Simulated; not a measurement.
# Y2C2I2, r2SCAN: a self-consistent calculation at fixed positions

Program: an electronic-structure code (development build), plane waves with its own PAW datasets. The cell is strained, with displaced atoms. It was generated, and needn't be a real material.

## Input

Lengths are in Å, energies in eV and positions fractional. Keys for the starting density, mixing and convergence are left out.

```yaml
crystal:
  lattice:
    - [-0.099057, 3.93221, 0.030996]
    - [3.630504, -2.058013, 0.097315]
    - [0.21336, -0.097237, -10.444743]
  atoms:
    - { symbol: "Y", position: [0.152633, 0.294148, 0.865651] }
    - { symbol: "Y", position: [0.898861, 0.726382, 0.142892] }
    - { symbol: C, position: [0.418822, 0.829256, 0.965912] }
    - { symbol: C, position: [0.597129, 0.166371, 0.033512] }
    - { symbol: I, position: [0.156877, 0.325159, 0.320373] }
    - { symbol: I, position: [0.849725, 0.684269, 0.659343] }
kpoints:
  mp_grid: { grid: [5, 5, 2], shift: [0.0, 0.5, 0.0] }
magnetization:
  spin_polarized: false
scf:
  occupations: { method: fermi_dirac }
  lower_state_search: "off"
hamiltonian:
  pseudopotentials: { kind: paw }
  xc: r2scan
basis:
  ecutwfc: 500
```

## Result

- Free energy: -23284.3960 eV per cell, -3880.7327 eV per atom (its zero depends on the PAW datasets)
- Energy extrapolated to zero smearing: -23284.3659 eV per cell
- Valence electrons: 64
- k-points at the start of the run: 26
- Spin: not polarised

Electrons near each atom are the smooth valence density's integral over a sphere (radii in Å: Y 1.40, C 1.06, I 1.40). The spheres may overlap, only waves up to 11 Å⁻¹ are summed, and the values aren't ionic charges.

| Atom | Electrons |
|---|---|
| Y 1 | 8.94 |
| Y 2 | 8.95 |
| C 3 | 4.12 |
| C 4 | 4.09 |
| I 5 | 15.24 |
| I 6 | 15.16 |

Long-wave Fourier components of the smooth valence density, as the integral over the cell of the density times exp(-iG·r), in electrons:

| h k l | d, Å | Re | Im |
|---|---|---|---|
| 0 0 1 | 10.445 | 4.93 | -1.31 |
| 0 0 2 | 5.223 | -11.3 | -1.80 |
| 0 1 0 | 3.579 | -10.1 | 0.51 |
| 1 -1 0 | 3.520 | 13.4 | -0.25 |
| 0 0 3 | 3.482 | 16.3 | 5.20 |
| 0 1 -1 | 3.398 | 15.2 | -1.65 |
| 0 1 1 | 3.374 | -4.61 | -1.05 |
| 1 0 0 | 3.372 | 16.3 | -1.38 |
| 1 -1 -1 | 3.346 | -14.4 | 0.65 |
| 1 -1 1 | 3.325 | 2.99 | 1.55 |
| 1 0 -1 | 3.229 | 3.60 | -0.39 |
| 1 0 1 | 3.189 | -13.8 | -2.86 |
| 0 1 -2 | 2.969 | -16.5 | 1.83 |
| 0 1 2 | 2.936 | 29.7 | 0.74 |

This state isn't known to be the ground state.
